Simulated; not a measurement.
# Sm4Ti2, PBE +U: a self-consistent calculation at fixed positions

Program: an electronic-structure code (development build), plane waves with its own PAW datasets. The cell is a known structure type with other elements put in, at an estimated volume. It was generated, and needn't be a real material.

## Input

Lengths are in Å, energies in eV and positions fractional. Keys for the starting density, mixing and convergence are left out.

```yaml
crystal:
  lattice:
    - [5.17585626, 0.0, 0.0]
    - [-2.58792763, 4.48242419, 0.0]
    - [0.0, 0.0, 6.44845182]
  atoms:
    - { symbol: Sm, position: [0.3333, 0.6667, 0.75] }
    - { symbol: Sm, position: [0.6666, 0.3333, 0.25] }
    - { symbol: Ti, position: [0.3333, 0.6667, 0.25] }
    - { symbol: Ti, position: [0.6666, 0.3333, 0.75] }
    - { symbol: Sm, position: [0.0, 0.0, 0.0] }
    - { symbol: Sm, position: [0.0, 0.0, 0.5] }
kpoints:
  mp_grid: { grid: [4, 4, 3], shift: [0.0, 0.0, 0.5] }
magnetization:
  spin_polarized: true
scf:
  occupations: { method: fermi_dirac }
hamiltonian:
  pseudopotentials: { kind: paw }
  xc: pbe
  hubbard:
    projectors: all-electron-ortho-atomic
    sites:
      - { species: Sm, l: f, u: 8.28, j: 0.8 }
      - { species: Ti, l: d, u: 4.3, j: 0.85 }
basis:
  ecutwfc: 420
```

## Result

- Free energy: -37965.8608 eV per cell, -6327.6435 eV per atom (its zero depends on the PAW datasets)
- Energy extrapolated to zero smearing: -37965.7696 eV per cell
- Valence electrons: 88
- k-points at the start of the run: 26 (the crystal's symmetry wasn't imposed)
- Spin: collinear
- Total spin moment of the cell: about -9.1 μB

Electrons near each atom are the smooth valence density's integral over a sphere (radii in Å: Sm 1.40, Ti 1.40). The spheres may overlap, only waves up to 11 Å⁻¹ are summed, and the values aren't ionic charges. The spin moments are the program's own, from other spheres that don't overlap.

| Atom | Electrons | Spin moment, μB |
|---|---|---|
| Sm 1 | 14.08 | 5.97 |
| Sm 2 | 14.08 | -5.91 |
| Ti 3 | 10.76 | 1.38 |
| Ti 4 | 10.77 | 1.69 |
| Sm 5 | 14.05 | -6.03 |
| Sm 6 | 14.05 | -6.03 |

Long-wave Fourier components of the smooth valence density, as its integral over the cell times exp(-iG·r), in electrons:

| h k l | d, Å | Re | Im |
|---|---|---|---|
| 0 1 0 | 4.482 | 2.50 | -0.01 |
| 1 0 0 | 4.482 | 2.49 | 0.00 |
| 1 -1 0 | 4.482 | 2.50 | -0.01 |
| 0 1 1 | 3.681 | -3.61 | -0.01 |
| 0 1 -1 | 3.681 | 3.61 | 0.01 |
| 1 0 1 | 3.681 | 3.61 | -0.01 |
| 1 0 -1 | 3.681 | -3.61 | 0.01 |
| 1 -1 1 | 3.681 | -3.61 | 0.00 |
| 1 -1 -1 | 3.681 | 3.62 | 0.00 |
| 0 0 2 | 3.224 | -15.3 | 0.00 |
| 0 1 2 | 2.617 | 29.5 | -0.01 |
| 0 1 -2 | 2.617 | 29.5 | -0.01 |
| 1 0 2 | 2.617 | 29.5 | 0.02 |
| 1 0 -2 | 2.617 | 29.5 | 0.02 |

A later search on this cell and these settings reached a lower state, so the state above isn't the ground state. An open f shell has many self-consistent states, and a run often ends in a higher one.
